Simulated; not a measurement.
# Se2Os4, r2SCAN: a self-consistent calculation at fixed positions

Program: an electronic-structure code (development build), plane waves with its own PAW datasets. The cell is a known structure type with other elements put in, then strained and with its atoms displaced. It was generated, and needn't be a real material.

## Input

Lengths are in Å, energies in eV and positions fractional. Keys for the starting density, mixing and convergence are left out.

```yaml
crystal:
  lattice:
    - [0.032578, 3.474663, 3.568174]
    - [3.685331, -0.040534, 3.641286]
    - [3.794004, 3.656448, -0.149207]
  atoms:
    - { symbol: Se, position: [0.005554, 0.989063, 0.007722] }
    - { symbol: Se, position: [0.255429, 0.254292, 0.254773] }
    - { symbol: Os, position: [0.608494, 0.610186, 0.642355] }
    - { symbol: Os, position: [0.115856, 0.624876, 0.637567] }
    - { symbol: Os, position: [0.621349, 0.635801, 0.107707] }
    - { symbol: Os, position: [0.641641, 0.115536, 0.625313] }
kpoints:
  mp_grid: { grid: [5, 4, 4], shift: [0.0, 0.0, 0.0] }
magnetization:
  spin_polarized: false
scf:
  occupations: { method: fermi_dirac }
  lower_state_search: "off"
hamiltonian:
  pseudopotentials: { kind: paw }
  xc: r2scan
basis:
  ecutwfc: 500
```

## Result

- Free energy: -56537.7265 eV per cell, -9422.9544 eV per atom (its zero depends on the PAW datasets)
- Energy extrapolated to zero smearing: -56537.6004 eV per cell
- Valence electrons: 96
- k-points at the start of the run: 42
- Spin: not polarised

Electrons near each atom are the smooth valence density's integral over a sphere (radii in Å: Se 1.40, Os 1.40). The spheres may overlap, only waves up to 11 Å⁻¹ are summed, and the values aren't ionic charges.

| Atom | Electrons |
|---|---|
| Se 1 | 14.85 |
| Se 2 | 14.83 |
| Os 3 | 15.18 |
| Os 4 | 15.23 |
| Os 5 | 15.03 |
| Os 6 | 15.14 |

Long-wave Fourier components of the smooth valence density, as its integral over the cell times exp(-iG·r), in electrons:

| h k l | d, Å | Re | Im |
|---|---|---|---|
| 0 0 1 | 4.398 | -1.89 | 5.99 |
| 0 1 0 | 4.229 | -3.94 | 5.04 |
| 1 1 1 | 4.164 | -3.46 | -3.32 |
| 1 0 0 | 4.112 | -3.86 | 3.57 |
| 0 1 1 | 3.721 | -2.10 | 0.95 |
| 1 1 0 | 3.674 | 1.50 | 1.32 |
| 1 0 1 | 3.579 | -2.40 | -0.25 |
| 0 1 -1 | 2.645 | 19.6 | 4.33 |
| 1 0 -1 | 2.639 | 19.6 | 0.58 |
| 1 1 2 | 2.629 | 19.7 | -4.24 |
| 1 2 1 | 2.590 | 19.5 | -2.33 |
| 1 -1 0 | 2.532 | 19.2 | 0.50 |
| 2 1 1 | 2.489 | 18.9 | -3.81 |
| 0 1 2 | 2.283 | 19.3 | 16.6 |

This state isn't known to be the ground state.
